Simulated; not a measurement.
# BeK2Cl6, r2SCAN: a self-consistent calculation at fixed positions

Program: an electronic-structure code (development build), plane waves with its own PAW datasets. The cell is a known structure type with other elements put in, at an estimated volume. It was generated, and needn't be a real material.

## Input

Lengths are in Å, energies in eV and positions fractional. Keys for the starting density, mixing and convergence are left out.

```yaml
crystal:
  lattice:
    - [0.0, 4.777683, 4.777683]
    - [4.777683, 0.0, 4.777683]
    - [4.777683, 4.777683, 0.0]
  atoms:
    - { symbol: Be, position: [0.0, 0.0, 0.0] }
    - { symbol: K, position: [0.25, 0.25, 0.25] }
    - { symbol: K, position: [0.75, 0.75, 0.75] }
    - { symbol: Cl, position: [0.76, 0.24, 0.24] }
    - { symbol: Cl, position: [0.24, 0.76, 0.24] }
    - { symbol: Cl, position: [0.24, 0.76, 0.76] }
    - { symbol: Cl, position: [0.76, 0.24, 0.76] }
    - { symbol: Cl, position: [0.24, 0.24, 0.76] }
    - { symbol: Cl, position: [0.76, 0.76, 0.24] }
kpoints:
  mp_grid: { grid: [3, 3, 3], shift: [0.0, 0.0, 0.0] }
magnetization:
  spin_polarized: false
scf:
  occupations: { method: cold, width: 0.0309 }
  lower_state_search: "off"
hamiltonian:
  pseudopotentials: { kind: paw }
  xc: r2scan
basis:
  ecutwfc: 500
```

## Result

- Free energy: -9691.0505 eV per cell, -1076.7834 eV per atom (its zero depends on the PAW datasets)
- Energy extrapolated to zero smearing: -9691.0484 eV per cell
- Valence electrons: 62
- k-points at the start of the run: 4
- Spin: not polarised

Electrons near each atom are the smooth valence density's integral over a sphere (radii in Å: Be 1.31, K 1.40, Cl 1.28). The spheres may overlap, only waves up to 11 Å⁻¹ are summed, and the values aren't ionic charges.

| Atom | Electrons |
|---|---|
| Be 1 | 1.74 |
| K 2 | 7.80 |
| K 3 | 7.80 |
| Cl 4 | 6.12 |
| Cl 5 | 6.12 |
| Cl 6 | 6.12 |
| Cl 7 | 6.12 |
| Cl 8 | 6.12 |
| Cl 9 | 6.12 |

Long-wave Fourier components of the smooth valence density, as its integral over the cell times exp(-iG·r), in electrons:

| h k l | d, Å | Re | Im |
|---|---|---|---|
| 0 0 1 | 5.517 | 3.36 | 0.00 |
| 0 1 0 | 5.517 | 3.36 | 0.00 |
| 1 0 0 | 5.517 | 3.36 | 0.00 |
| 1 1 1 | 5.517 | 3.36 | 0.00 |
| 0 1 1 | 4.778 | -1.73 | 0.00 |
| 1 0 1 | 4.778 | -1.73 | 0.00 |
| 1 1 0 | 4.778 | -1.73 | 0.00 |
| 0 1 -1 | 3.378 | 3.64 | 0.00 |
| 1 0 -1 | 3.378 | 3.64 | 0.00 |
| 1 1 2 | 3.378 | 3.64 | 0.00 |
| 1 2 1 | 3.378 | 3.64 | 0.00 |
| 1 -1 0 | 3.378 | 3.64 | 0.00 |
| 2 1 1 | 3.378 | 3.64 | 0.00 |
| 0 1 2 | 2.881 | -0.08 | 0.00 |

This state isn't known to be the ground state.
